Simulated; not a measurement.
# TlBi2, r2SCAN: a self-consistent calculation at fixed positions

Program: an electronic-structure code (development build), plane waves with its own PAW datasets. The cell is a known structure type with other elements put in, at an estimated volume. It was generated, and needn't be a real material.

## Input

Lengths are in Å, energies in eV and positions fractional. Keys for the starting density, mixing and convergence are left out.

```yaml
crystal:
  lattice:
    - [0.0, 3.782009, 0.0]
    - [3.782009, 0.0, 0.0]
    - [1.891005, 1.891005, -6.694364]
  atoms:
    - { symbol: Tl, position: [0.0, 0.0, 0.0] }
    - { symbol: Bi, position: [0.333, 0.333, 0.334] }
    - { symbol: Bi, position: [0.667, 0.667, 0.666] }
kpoints:
  mp_grid: { grid: [5, 5, 3], shift: [0.0, 0.0, 0.5] }
magnetization:
  spin_polarized: false
scf:
  occupations: { method: gaussian, width: 0.0101 }
  lower_state_search: "off"
hamiltonian:
  pseudopotentials: { kind: paw }
  xc: r2scan
basis:
  ecutwfc: 500
```

## Result

- Free energy: -36280.2699 eV per cell, -12093.4233 eV per atom (its zero depends on the PAW datasets)
- Energy extrapolated to zero smearing: -36280.2698 eV per cell
- Valence electrons: 43
- k-points at the start of the run: 24
- Spin: not polarised

Electrons near each atom are the smooth valence density's integral over a sphere (radii in Å: Tl 1.40, Bi 1.40). The spheres may overlap, only waves up to 11 Å⁻¹ are summed, and the values aren't ionic charges.

| Atom | Electrons |
|---|---|
| Tl 1 | 11.24 |
| Bi 2 | 12.72 |
| Bi 3 | 12.72 |

Long-wave Fourier components of the smooth valence density, as its integral over the cell times exp(-iG·r), in electrons:

| h k l | d, Å | Re | Im |
|---|---|---|---|
| 0 0 1 | 6.694 | -1.79 | 0.00 |
| 0 1 0 | 3.640 | -1.11 | 0.00 |
| 1 0 0 | 3.640 | -1.11 | 0.00 |
| 0 1 1 | 3.640 | -1.11 | 0.00 |
| 1 0 1 | 3.640 | -1.11 | 0.00 |
| 0 0 2 | 3.347 | -0.92 | 0.00 |
| 0 1 -1 | 2.885 | 21.6 | 0.00 |
| 1 0 -1 | 2.885 | 21.6 | 0.00 |
| 0 1 2 | 2.885 | 21.7 | 0.00 |
| 1 0 2 | 2.885 | 21.7 | 0.00 |
| 1 -1 0 | 2.674 | 19.8 | 0.00 |
| 1 1 1 | 2.674 | 19.8 | 0.00 |
| 1 1 0 | 2.483 | -0.79 | 0.00 |
| 1 -1 1 | 2.483 | -0.79 | 0.00 |

This state isn't known to be the ground state.
